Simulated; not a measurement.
# Se2O6Pb2, PBE: a self-consistent calculation at fixed positions

Program: an electronic-structure code (development build), plane waves with its own PAW datasets. The cell is a slab in vacuum. It was generated, and needn't be a real material.

## Input

Lengths are in Å, energies in eV and positions fractional. Keys for the starting density, mixing and convergence are left out.

```yaml
crystal:
  lattice:
    - [4.414233, 0.0, 0.0]
    - [1.819223, 6.316027, 0.0]
    - [0.0, 0.0, 20.80533909]
  atoms:
    - { symbol: Se, position: [0.586425, 0.332651, 0.40016669] }
    - { symbol: Se, position: [0.436695, 0.661078, 0.52987802] }
    - { symbol: O, position: [0.317949, 0.824946, 0.47344484] }
    - { symbol: O, position: [0.704008, 0.168892, 0.60047983] }
    - { symbol: O, position: [0.713726, 0.173678, 0.45593596] }
    - { symbol: O, position: [0.326224, 0.818383, 0.5856366] }
    - { symbol: Pb, position: [0.141723, 0.205453, 0.5311831] }
    - { symbol: Pb, position: [0.857153, 0.801193, 0.39958636] }
    - { symbol: O, position: [0.822472, 0.621466, 0.53148998] }
    - { symbol: O, position: [0.179361, 0.371727, 0.39952017] }
kpoints:
  mp_grid: { grid: [4, 3, 1], shift: [0.5, 0.5, 0.0] }
magnetization:
  spin_polarized: false
scf:
  occupations: { method: fermi_dirac }
hamiltonian:
  pseudopotentials: { kind: paw }
  xc: pbe
basis:
  ecutwfc: 420
efield:
  axis: 3
  dipole_correction: true
  amplitude: -0.267
```

## Result

- Free energy: -38143.3428 eV per cell, -3814.3343 eV per atom (its zero depends on the PAW datasets)
- Energy extrapolated to zero smearing: -38143.1726 eV per cell
- Valence electrons: 96
- k-points at the start of the run: 6
- Spin: not polarised

Electrons near each atom are the smooth valence density's integral over a sphere (radii in Å: Se 1.40, O 0.95, Pb 1.40). The spheres may overlap, only waves up to 11 Å⁻¹ are summed, and the values aren't ionic charges.

| Atom | Electrons |
|---|---|
| Se 1 | 16.58 |
| Se 2 | 18.20 |
| O 3 | 5.88 |
| O 4 | 5.26 |
| O 5 | 5.90 |
| O 6 | 5.88 |
| Pb 7 | 11.73 |
| Pb 8 | 11.70 |
| O 9 | 5.75 |
| O 10 | 5.64 |

Long-wave Fourier components of the smooth valence density, as its integral over the cell times exp(-iG·r), in electrons:

| h k l | d, Å | Re | Im |
|---|---|---|---|
| 0 0 1 | 20.805 | -85.2 | -9.92 |
| 0 0 2 | 10.403 | 57.3 | 13.8 |
| 0 0 3 | 6.935 | -23.7 | -8.90 |
| 0 1 0 | 6.316 | -5.47 | -0.52 |
| 0 1 1 | 6.044 | 0.45 | 3.66 |
| 0 1 -1 | 6.044 | 9.38 | -5.35 |
| 0 1 2 | 5.399 | 4.42 | -2.08 |
| 0 1 -2 | 5.399 | -11.4 | 10.7 |
| 0 0 4 | 5.201 | -3.66 | -2.68 |
| 0 1 3 | 4.670 | -7.75 | -4.02 |
| 0 1 -3 | 4.670 | 11.2 | -12.4 |
| 1 0 0 | 4.242 | -13.0 | 2.44 |
| 0 0 5 | 4.161 | 17.1 | 15.9 |
| 1 0 1 | 4.156 | 18.7 | -0.80 |

This state isn't known to be the ground state.
